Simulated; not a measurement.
# Ga2AgCo, PBE: a self-consistent calculation at fixed positions

Program: an electronic-structure code (development build), plane waves with its own PAW datasets. The cell is a known structure type with other elements put in, then strained and with its atoms displaced. It was generated, and needn't be a real material.

## Input

Lengths are in Å, energies in eV and positions fractional. Keys for the starting density, mixing and convergence are left out.

```yaml
crystal:
  lattice:
    - [-0.003729, 2.959066, 2.967006]
    - [2.94299, -0.01662, 2.979897]
    - [2.92776, 2.956727, -0.00139]
  atoms:
    - { symbol: Ga, position: [0.243666, 0.289813, 0.21818] }
    - { symbol: Ga, position: [0.791606, 0.797325, 0.707305] }
    - { symbol: Ag, position: [0.515809, 0.448917, 0.498582] }
    - { symbol: Co, position: [0.985897, 0.966151, 0.05625] }
kpoints:
  mp_grid: { grid: [5, 5, 5], shift: [0.5, 0.5, 0.5] }
magnetization:
  spin_polarized: false
scf:
  occupations: { method: fermi_dirac }
  lower_state_search: "off"
hamiltonian:
  pseudopotentials: { kind: paw }
  xc: pbe
basis:
  ecutwfc: 420
```

## Result

- Free energy: -20281.2599 eV per cell, -5070.3150 eV per atom (its zero depends on the PAW datasets)
- Energy extrapolated to zero smearing: -20281.2192 eV per cell
- Valence electrons: 62
- k-points at the start of the run: 63
- Spin: not polarised

Electrons near each atom are the smooth valence density's integral over a sphere (radii in Å: Ga 1.40, Ag 1.40, Co 1.39). The spheres may overlap, only waves up to 11 Å⁻¹ are summed, and the values aren't ionic charges.

| Atom | Electrons |
|---|---|
| Ga 1 | 12.56 |
| Ga 2 | 12.67 |
| Ag 3 | 18.60 |
| Co 4 | 17.04 |

Long-wave Fourier components of the smooth valence density, as its integral over the cell times exp(-iG·r), in electrons:

| h k l | d, Å | Re | Im |
|---|---|---|---|
| 0 1 0 | 3.434 | 0.60 | -1.60 |
| 1 0 0 | 3.414 | 2.68 | 2.25 |
| 0 0 1 | 3.410 | -1.72 | -4.98 |
| 1 1 1 | 3.409 | -2.56 | -3.43 |
| 1 1 0 | 2.974 | 7.75 | 13.3 |
| 1 0 1 | 2.966 | 6.81 | -6.70 |
| 0 1 1 | 2.937 | 6.21 | 2.97 |
| 0 1 -1 | 2.105 | 29.4 | 1.12 |
| 2 1 1 | 2.095 | 32.0 | -2.03 |
| 1 2 1 | 2.094 | 30.2 | 0.41 |
| 1 -1 0 | 2.094 | 31.9 | -2.54 |
| 1 0 -1 | 2.086 | 30.9 | -1.45 |
| 1 1 2 | 2.080 | 31.7 | -0.64 |
| 1 2 0 | 1.796 | -0.49 | 2.15 |

This state isn't known to be the ground state.
